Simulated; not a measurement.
# In4Ag2, r2SCAN: a self-consistent calculation at fixed positions

Program: an electronic-structure code (development build), plane waves with its own PAW datasets. The cell is strained, with displaced atoms. It was generated, and needn't be a real material.

## Input

Lengths are in Å, energies in eV and positions fractional. Keys for the starting density, mixing and convergence are left out.

```yaml
crystal:
  lattice:
    - [-3.407816, 3.415221, 2.791492]
    - [3.405827, -3.415604, 2.789525]
    - [3.408228, 3.416015, -2.79196]
  atoms:
    - { symbol: In, position: [0.668545, 0.162234, 0.80227] }
    - { symbol: In, position: [0.210114, 0.366121, 0.569645] }
    - { symbol: In, position: [0.300421, 0.872991, 0.180616] }
    - { symbol: In, position: [0.816243, 0.699117, 0.543991] }
    - { symbol: Ag, position: [0.309145, 0.269358, 0.053434] }
    - { symbol: Ag, position: [0.709955, 0.770257, 0.996163] }
kpoints:
  mp_grid: { grid: [4, 4, 4], shift: [0.0, 0.5, 0.0] }
magnetization:
  spin_polarized: false
scf:
  occupations: { method: fermi_dirac, width: 0.0134 }
  lower_state_search: "off"
hamiltonian:
  pseudopotentials: { kind: paw }
  xc: r2scan
basis:
  ecutwfc: 500
```

## Result

- Free energy: -37654.2447 eV per cell, -6275.7075 eV per atom (its zero depends on the PAW datasets)
- Energy extrapolated to zero smearing: -37654.2440 eV per cell
- Valence electrons: 90
- k-points at the start of the run: 32
- Spin: not polarised

Electrons near each atom are the smooth valence density's integral over a sphere (radii in Å: In 1.40, Ag 1.40). The spheres may overlap, only waves up to 11 Å⁻¹ are summed, and the values aren't ionic charges.

| Atom | Electrons |
|---|---|
| In 1 | 11.44 |
| In 2 | 11.52 |
| In 3 | 11.52 |
| In 4 | 11.49 |
| Ag 5 | 18.31 |
| Ag 6 | 18.31 |

Long-wave Fourier components of the smooth valence density, as its integral over the cell times exp(-iG·r), in electrons:

| h k l | d, Å | Re | Im |
|---|---|---|---|
| 0 0 1 | 4.825 | 19.6 | 2.63 |
| 1 -1 0 | 4.824 | 24.2 | -0.51 |
| 0 1 -1 | 4.322 | 4.24 | 3.04 |
| 1 0 0 | 4.322 | -10.9 | -0.71 |
| 1 0 -1 | 4.319 | 2.01 | -1.91 |
| 0 1 0 | 4.316 | 2.42 | 0.64 |
| 1 -1 1 | 3.416 | 2.95 | -1.98 |
| 1 -1 -1 | 3.407 | 15.6 | 1.01 |
| 1 1 -1 | 2.791 | 4.31 | 0.71 |
| 0 1 -2 | 2.679 | -9.15 | 2.10 |
| 2 -1 0 | 2.679 | 1.17 | 1.11 |
| 1 -2 1 | 2.678 | 27.6 | 1.32 |
| 1 0 1 | 2.678 | -27.1 | 1.71 |
| 1 0 -2 | 2.676 | 18.8 | 3.93 |

This state isn't known to be the ground state.
